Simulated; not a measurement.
# Cs2Hg2Cl6, LDA: a self-consistent calculation at fixed positions

Program: an electronic-structure code (development build), plane waves with its own PAW datasets. The cell is a slab in vacuum. It was generated, and needn't be a real material.

## Input

Lengths are in Å, energies in eV and positions fractional. Keys for the starting density, mixing and convergence are left out.

```yaml
crystal:
  lattice:
    - [5.451465, 0.0, 0.0]
    - [0.139131, -5.245742, 0.0]
    - [0.0, 0.0, 25.20787703]
  atoms:
    - { symbol: Cs, position: [0.005799, 0.965568, 0.44739588] }
    - { symbol: Cs, position: [0.93118, 0.961016, 0.66280381] }
    - { symbol: Hg, position: [0.504501, 0.500887, 0.33877007] }
    - { symbol: Hg, position: [0.476965, 0.47069, 0.55675664] }
    - { symbol: Cl, position: [0.477206, 0.465309, 0.44600573] }
    - { symbol: Cl, position: [0.469808, 0.451127, 0.65808216] }
    - { symbol: Cl, position: [0.502318, 0.979705, 0.34363334] }
    - { symbol: Cl, position: [0.461038, 0.969148, 0.5547848] }
    - { symbol: Cl, position: [0.024008, 0.495218, 0.33719619] }
    - { symbol: Cl, position: [0.009401, 0.479371, 0.55259965] }
kpoints:
  mp_grid: { grid: [4, 4, 1], shift: [0.5, 0.5, 0.0] }
magnetization:
  spin_polarized: false
scf:
  occupations: { method: cold, width: 0.2808 }
  lower_state_search: "off"
hamiltonian:
  pseudopotentials: { kind: paw }
  xc: lda
efield:
  axis: 3
  dipole_correction: true
basis:
  ecutwfc: 420
```

## Result

- Free energy: -44329.3874 eV per cell, -4432.9387 eV per atom (its zero depends on the PAW datasets)
- Energy extrapolated to zero smearing: -44329.3874 eV per cell
- Valence electrons: 100
- k-points at the start of the run: 8
- Spin: not polarised

Electrons near each atom are the smooth valence density's integral over a sphere (radii in Å: Cs 1.40, Hg 1.40, Cl 1.28). The spheres may overlap, only waves up to 11 Å⁻¹ are summed, and the values aren't ionic charges.

| Atom | Electrons |
|---|---|
| Cs 1 | 6.65 |
| Cs 2 | 6.65 |
| Hg 3 | 18.38 |
| Hg 4 | 18.46 |
| Cl 5 | 6.12 |
| Cl 6 | 6.15 |
| Cl 7 | 6.12 |
| Cl 8 | 6.16 |
| Cl 9 | 6.10 |
| Cl 10 | 6.15 |

Long-wave Fourier components of the smooth valence density, as the integral over the cell of the density times exp(-iG·r), in electrons:

| h k l | d, Å | Re | Im |
|---|---|---|---|
| 0 0 1 | 25.208 | -73.0 | -8.88 |
| 0 0 2 | 12.604 | 16.4 | 4.21 |
| 0 0 3 | 8.403 | 21.9 | 13.5 |
| 0 0 4 | 6.302 | -18.5 | -29.9 |
| 1 0 0 | 5.449 | -33.2 | -4.08 |
| 1 0 1 | 5.327 | 23.9 | 12.3 |
| 1 0 -1 | 5.327 | 24.7 | -3.72 |
| 0 1 0 | 5.246 | -32.6 | -2.28 |
| 0 1 1 | 5.136 | 25.4 | 11.1 |
| 0 1 -1 | 5.136 | 22.0 | -6.47 |
| 0 0 5 | 5.042 | -6.72 | 31.0 |
| 1 0 2 | 5.002 | -5.68 | -8.17 |
| 1 0 -2 | 5.002 | -4.60 | -0.60 |
| 0 1 2 | 4.843 | -7.47 | -6.17 |

This state isn't known to be the ground state.
